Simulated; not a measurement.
# Y7P7, a composed functional: a self-consistent calculation at fixed positions

Program: an electronic-structure code (development build), plane waves with its own PAW datasets. The cell is a slab in vacuum. It was generated, and needn't be a real material.

## Input

Lengths are in Å, energies in eV and positions fractional. Keys for the starting density, mixing and convergence are left out.

```yaml
crystal:
  lattice:
    - [4.072498, 0.0, 0.0]
    - [1.999423, 3.375841, 0.0]
    - [0.0, 0.0, 37.88799787]
  atoms:
    - { symbol: "Y", position: [0.500671, 0.625812, 0.22434545] }
    - { symbol: "Y", position: [0.929605, 0.942738, 0.31153542] }
    - { symbol: "Y", position: [0.293262, 0.238254, 0.39025256] }
    - { symbol: "Y", position: [0.627741, 0.561898, 0.47738008] }
    - { symbol: "Y", position: [0.996371, 0.845191, 0.56489393] }
    - { symbol: "Y", position: [0.373174, 0.173505, 0.64843905] }
    - { symbol: "Y", position: [0.693255, 0.57908, 0.73133104] }
    - { symbol: P, position: [0.336226, 0.182026, 0.27083535] }
    - { symbol: P, position: [0.585848, 0.554782, 0.34867362] }
    - { symbol: P, position: [0.0406, 0.777027, 0.43571637] }
    - { symbol: P, position: [0.349147, 0.220082, 0.5239467] }
    - { symbol: P, position: [0.679526, 0.583141, 0.60578941] }
    - { symbol: P, position: [0.988038, 0.936734, 0.69272062] }
    - { symbol: P, position: [0.49386, 0.167673, 0.77565455] }
kpoints:
  mp_grid: { grid: [5, 5, 1], shift: [0.5, 0.5, 0.0] }
magnetization:
  spin_polarized: false
scf:
  occupations: { method: methfessel_paxton, width: 0.0761 }
  lower_state_search: "off"
hamiltonian:
  pseudopotentials: { kind: paw }
  xc: { exchange: r2scan, correlation: pbesol }
efield:
  axis: 3
  dipole_correction: true
basis:
  ecutwfc: 500
```

## Result

- Free energy: -32417.2777 eV per cell, -2315.5198 eV per atom (its zero depends on the PAW datasets)
- Energy extrapolated to zero smearing: -32417.2769 eV per cell
- Valence electrons: 112
- k-points at the start of the run: 13
- Spin: not polarised

Electrons near each atom are the smooth valence density's integral over a sphere (radii in Å: Y 1.40, P 1.39). The spheres may overlap, only waves up to 11 Å⁻¹ are summed, and the values aren't ionic charges.

| Atom | Electrons |
|---|---|
| Y 1 | 8.74 |
| Y 2 | 9.02 |
| Y 3 | 8.93 |
| Y 4 | 8.85 |
| Y 5 | 8.95 |
| Y 6 | 8.89 |
| Y 7 | 8.97 |
| P 8 | 4.77 |
| P 9 | 4.90 |
| P 10 | 4.79 |
| P 11 | 4.74 |
| P 12 | 4.83 |
| P 13 | 4.78 |
| P 14 | 4.18 |

Long-wave Fourier components of the smooth valence density, as the integral over the cell of the density times exp(-iG·r), in electrons:

| h k l | d, Å | Re | Im |
|---|---|---|---|
| 0 0 1 | 37.888 | -57.3 | -3.00 |
| 0 0 2 | 18.944 | -17.1 | -1.34 |
| 0 0 3 | 12.629 | 14.4 | 2.02 |
| 0 0 4 | 9.472 | 11.4 | 1.66 |
| 0 0 5 | 7.578 | -1.74 | 1.51 |
| 0 0 6 | 6.315 | -7.47 | -4.23 |
| 0 0 7 | 5.413 | -3.04 | -3.14 |
| 0 0 8 | 4.736 | 3.10 | 6.03 |
| 0 0 9 | 4.210 | 5.36 | 2.90 |
| 0 0 10 | 3.789 | -1.46 | -1.85 |
| 1 0 0 | 3.504 | -10.1 | 1.56 |
| 1 0 1 | 3.489 | -5.56 | 1.78 |
| 1 0 -1 | 3.489 | 5.39 | 0.84 |
| 1 1 0 | 3.470 | 0.01 | -1.07 |

This state isn't known to be the ground state.
